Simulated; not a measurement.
# Zn2Si2Eu2, PBE: a self-consistent calculation at fixed positions

Program: an electronic-structure code (development build), plane waves with its own PAW datasets. The cell matches entry 1527808 of the Crystallography Open Database, at 0.986 times its volume per atom.

## Input

Lengths are in Å, energies in eV and positions fractional. Keys for the starting density, mixing and convergence are left out.

```yaml
crystal:
  lattice:
    - [4.28131382, 0.0, 0.0]
    - [-2.14065691, 3.70772524, 0.0]
    - [0.0, 0.0, 8.57456993]
  atoms:
    - { symbol: Zn, position: [0.3333, 0.6667, 0.25] }
    - { symbol: Zn, position: [0.6666, 0.3333, 0.75] }
    - { symbol: Si, position: [0.3333, 0.6667, 0.75] }
    - { symbol: Si, position: [0.6666, 0.3333, 0.25] }
    - { symbol: Eu, position: [0.0, 0.0, 0.0] }
    - { symbol: Eu, position: [0.0, 0.0, 0.5] }
kpoints:
  mp_grid: { grid: [5, 5, 2], shift: [0.0, 0.0, 0.5] }
magnetization:
  spin_polarized: true
scf:
  occupations: { method: fermi_dirac }
hamiltonian:
  pseudopotentials: { kind: paw }
  xc: pbe
basis:
  ecutwfc: 420
```

## Result

- Free energy: -25445.8581 eV per cell, -4240.9764 eV per atom (its zero depends on the PAW datasets)
- Energy extrapolated to zero smearing: -25445.7466 eV per cell
- Valence electrons: 66
- k-points at the start of the run: 9
- Spin: collinear
- Total spin moment of the cell: about 14.1 μB

Electrons near each atom are the smooth valence density's integral over a sphere (radii in Å: Zn 1.40, Si 1.40, Eu 1.40). The spheres may overlap, only waves up to 11 Å⁻¹ are summed, and the values aren't ionic charges. The spin moments are the program's own, from other spheres that don't overlap.

| Atom | Electrons | Spin moment, μB |
|---|---|---|
| Zn 1 | 11.44 | 0.02 |
| Zn 2 | 11.44 | 0.02 |
| Si 3 | 3.33 | -0.04 |
| Si 4 | 3.33 | -0.04 |
| Eu 5 | 14.76 | 6.75 |
| Eu 6 | 14.76 | 6.75 |

Long-wave Fourier components of the smooth valence density, as its integral over the cell times exp(-iG·r), in electrons:

| h k l | d, Å | Re | Im |
|---|---|---|---|
| 0 0 2 | 4.287 | 0.64 | 0.00 |
| 1 0 0 | 3.708 | 11.6 | 0.00 |
| 1 -1 0 | 3.708 | 11.6 | 0.00 |
| 0 1 0 | 3.708 | 11.6 | 0.00 |
| 1 0 1 | 3.403 | -12.9 | 0.00 |
| 1 0 -1 | 3.403 | 12.9 | 0.00 |
| 1 -1 1 | 3.403 | 12.9 | 0.00 |
| 1 -1 -1 | 3.403 | -12.9 | 0.00 |
| 0 1 1 | 3.403 | 12.9 | 0.00 |
| 0 1 -1 | 3.403 | -12.9 | 0.00 |
| 1 0 2 | 2.804 | 27.2 | 0.00 |
| 1 0 -2 | 2.804 | 27.2 | 0.00 |
| 1 -1 2 | 2.804 | 27.2 | 0.00 |
| 1 -1 -2 | 2.804 | 27.2 | 0.00 |

This state isn't known to be the ground state.
